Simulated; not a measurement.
# Bi3Ba2, r2SCAN: a self-consistent calculation at fixed positions

Program: an electronic-structure code (development build), plane waves with its own PAW datasets. The cell matches entry 4311686 of the Crystallography Open Database, at 1.000 times its volume per atom.

## Input

Lengths are in Å, energies in eV and positions fractional. Keys for the starting density, mixing and convergence are left out.

```yaml
crystal:
  lattice:
    - [-2.408993, 3.993991, 4.990364]
    - [4.817986, 0.0, 0.0]
    - [2.408993, 3.993991, -4.990364]
  atoms:
    - { symbol: Bi, position: [0.0, 0.0, 0.0] }
    - { symbol: Bi, position: [0.7032, 0.5, 0.7032] }
    - { symbol: Bi, position: [0.2968, 0.5, 0.2968] }
    - { symbol: Ba, position: [0.7245, 0.2245, 0.2755] }
    - { symbol: Ba, position: [0.2755, 0.7755, 0.7245] }
kpoints:
  mp_grid: { grid: [3, 4, 3], shift: [0.5, 0.5, 0.5] }
magnetization:
  spin_polarized: false
scf:
  occupations: { method: fermi_dirac, width: 0.0615 }
  lower_state_search: "off"
hamiltonian:
  pseudopotentials: { kind: paw }
  xc: r2scan
basis:
  ecutwfc: 500
```

## Result

- Free energy: -49166.7844 eV per cell, -9833.3569 eV per atom (its zero depends on the PAW datasets)
- Energy extrapolated to zero smearing: -49166.7681 eV per cell
- Valence electrons: 65
- k-points at the start of the run: 12
- Spin: not polarised

Electrons near each atom are the smooth valence density's integral over a sphere (radii in Å: Bi 1.40, Ba 1.40). The spheres may overlap, only waves up to 11 Å⁻¹ are summed, and the values aren't ionic charges.

| Atom | Electrons |
|---|---|
| Bi 1 | 12.82 |
| Bi 2 | 12.92 |
| Bi 3 | 12.92 |
| Ba 4 | 7.36 |
| Ba 5 | 7.36 |

Long-wave Fourier components of the smooth valence density, as its integral over the cell times exp(-iG·r), in electrons:

| h k l | d, Å | Re | Im |
|---|---|---|---|
| 0 0 1 | 6.237 | 2.97 | 0.00 |
| 1 0 0 | 6.237 | 2.97 | 0.00 |
| 1 0 -1 | 4.990 | 22.8 | 0.00 |
| 0 1 0 | 4.339 | -9.09 | 0.00 |
| 1 -1 -1 | 4.339 | -9.09 | 0.00 |
| 0 1 1 | 4.126 | 5.96 | 0.00 |
| 1 -1 0 | 4.126 | 5.96 | 0.00 |
| 1 0 1 | 3.994 | 3.40 | 0.00 |
| 0 1 -1 | 3.180 | 20.3 | 0.00 |
| 1 1 0 | 3.180 | 20.3 | 0.00 |
| 1 -1 -2 | 3.180 | 20.3 | 0.00 |
| 2 -1 -1 | 3.180 | 20.3 | 0.00 |
| 0 0 2 | 3.118 | -12.5 | 0.00 |
| 2 0 0 | 3.118 | -12.5 | 0.00 |

This state isn't known to be the ground state.
